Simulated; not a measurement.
# LaPd2Ge2, a composed functional: a self-consistent calculation at fixed positions

Program: an electronic-structure code (development build), plane waves with its own PAW datasets. The cell is a known structure type with other elements put in, then strained and with its atoms displaced. It was generated, and needn't be a real material.

## Input

Lengths are in Å, energies in eV and positions fractional. Keys for the starting density, mixing and convergence are left out.

```yaml
crystal:
  lattice:
    - [0.002405, 4.439462, 0.00242]
    - [4.489559, 0.002405, -0.031052]
    - [2.281787, 2.218143, -5.181579]
  atoms:
    - { symbol: La, position: [0.974347, 0.994102, 0.011358] }
    - { symbol: Pd, position: [0.745576, 0.259868, 0.472246] }
    - { symbol: Pd, position: [0.273386, 0.755422, 0.482462] }
    - { symbol: Ge, position: [0.351163, 0.363856, 0.237308] }
    - { symbol: Ge, position: [0.615906, 0.667439, 0.738372] }
kpoints:
  mp_grid: { grid: [3, 3, 2], shift: [0, 0, 0] }
magnetization:
  spin_polarized: false
scf:
  occupations: { method: cold, width: 0.0293 }
hamiltonian:
  pseudopotentials: { kind: paw }
  xc: { preset: r2scan0, exx: 0.394 }
basis:
  ecutwfc: 500
```

## Result

The hybrid ran on the mesh above. Its free energy and density were then corrected to a 5×5×4 mesh, by adding the change that an r2SCAN run showed between the two meshes.

- Free energy: -28840.1438 eV per cell, -5768.0288 eV per atom (its zero depends on the PAW datasets)
- Valence electrons: 75
- k-points at the start of the run: 10
- Spin: not polarised

Electrons near each atom are the smooth valence density's integral over a sphere (radii in Å: La 1.40, Pd 1.40, Ge 1.40). The spheres may overlap, only waves up to 11 Å⁻¹ are summed, and the values aren't ionic charges.

| Atom | Electrons |
|---|---|
| La 1 | 8.01 |
| Pd 2 | 17.47 |
| Pd 3 | 17.47 |
| Ge 4 | 13.07 |
| Ge 5 | 13.01 |

Long-wave Fourier components of the smooth valence density, as its integral over the cell times exp(-iG·r), in electrons:

| h k l | d, Å | Re | Im |
|---|---|---|---|
| 0 0 1 | 5.167 | -23.2 | -4.92 |
| 0 1 1 | 4.138 | -12.9 | 0.14 |
| 0 1 0 | 4.097 | -7.37 | 1.52 |
| 1 0 0 | 4.081 | -11.6 | -0.45 |
| 1 0 1 | 4.077 | -7.06 | -2.16 |
| 1 1 1 | 3.158 | -0.71 | 1.29 |
| 1 -1 0 | 3.155 | -0.83 | 4.78 |
| 0 1 2 | 2.751 | 14.8 | 0.49 |
| 1 0 -1 | 2.723 | 17.7 | 0.87 |
| 1 0 2 | 2.720 | 11.8 | 2.40 |
| 0 1 -1 | 2.715 | 18.7 | -2.40 |
| 1 1 2 | 2.706 | 28.0 | 4.53 |
| 1 -1 -1 | 2.705 | 26.5 | -2.40 |
| 1 1 0 | 2.684 | 20.3 | -1.69 |

This state isn't known to be the ground state.
